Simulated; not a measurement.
# Na4Zr2I6, r2SCAN: a self-consistent calculation at fixed positions

Program: an electronic-structure code (development build), plane waves with its own PAW datasets. The cell is a known structure type with other elements put in, at an estimated volume. It was generated, and needn't be a real material.

## Input

Lengths are in Å, energies in eV and positions fractional. Keys for the starting density, mixing and convergence are left out.

```yaml
crystal:
  lattice:
    - [7.820881, 0.0, 0.0]
    - [3.91044, -6.781861, 0.0]
    - [2.642588, 0.0, -7.758122]
  atoms:
    - { symbol: Na, position: [0.0, 0.0, 0.0] }
    - { symbol: Na, position: [0.1571, 0.6858, 0.5] }
    - { symbol: Na, position: [0.8429, 0.3142, 0.5] }
    - { symbol: Zr, position: [0.66845, 0.6631, 0.0] }
    - { symbol: Zr, position: [0.33155, 0.3369, 0.0] }
    - { symbol: Na, position: [0.5, 0.0, 0.5] }
    - { symbol: I, position: [0.92427, 0.6392, 0.22441] }
    - { symbol: I, position: [0.43653, 0.6392, 0.77559] }
    - { symbol: I, position: [0.07573, 0.3608, 0.77559] }
    - { symbol: I, position: [0.56347, 0.3608, 0.22441] }
    - { symbol: I, position: [0.28513, 0.0, 0.22275] }
    - { symbol: I, position: [0.71487, 0.0, 0.77725] }
kpoints:
  mp_grid: { grid: [3, 3, 3], shift: [0.0, 0.0, 0.5] }
magnetization:
  spin_polarized: false
scf:
  occupations: { method: gaussian, width: 0.1762 }
  lower_state_search: "off"
hamiltonian:
  pseudopotentials: { kind: paw }
  xc: r2scan
basis:
  ecutwfc: 500
```

## Result

- Free energy: -59521.2620 eV per cell, -4960.1052 eV per atom (its zero depends on the PAW datasets)
- Energy extrapolated to zero smearing: -59521.1882 eV per cell
- Valence electrons: 162
- k-points at the start of the run: 10
- Spin: not polarised

Electrons near each atom are the smooth valence density's integral over a sphere (radii in Å: Na 1.40, Zr 1.40, I 1.40). The spheres may overlap, only waves up to 11 Å⁻¹ are summed, and the values aren't ionic charges.

| Atom | Electrons |
|---|---|
| Na 1 | 8.15 |
| Na 2 | 8.14 |
| Na 3 | 8.14 |
| Zr 4 | 9.97 |
| Zr 5 | 9.97 |
| Na 6 | 8.14 |
| I 7 | 15.14 |
| I 8 | 15.14 |
| I 9 | 15.14 |
| I 10 | 15.14 |
| I 11 | 15.14 |
| I 12 | 15.14 |

Long-wave Fourier components of the smooth valence density, as its integral over the cell times exp(-iG·r), in electrons:

| h k l | d, Å | Re | Im |
|---|---|---|---|
| 0 0 1 | 7.758 | 19.8 | 0.00 |
| 0 1 0 | 6.782 | -9.23 | 0.00 |
| 1 1 0 | 6.498 | -8.44 | 0.00 |
| 1 0 0 | 6.498 | -8.44 | 0.00 |
| 1 0 1 | 5.865 | -7.24 | 0.00 |
| 1 1 1 | 5.865 | -7.24 | 0.00 |
| 0 1 1 | 5.106 | -4.32 | 0.00 |
| 0 1 -1 | 5.106 | -4.32 | 0.00 |
| 1 0 -1 | 4.405 | 0.74 | 0.00 |
| 1 1 -1 | 4.405 | 0.74 | 0.00 |
| 0 0 2 | 3.879 | -25.4 | 0.00 |
| 2 1 1 | 3.859 | -4.21 | 0.00 |
| 1 2 0 | 3.859 | -2.52 | 0.00 |
| 1 -1 0 | 3.859 | -2.52 | 0.00 |

This state isn't known to be the ground state.
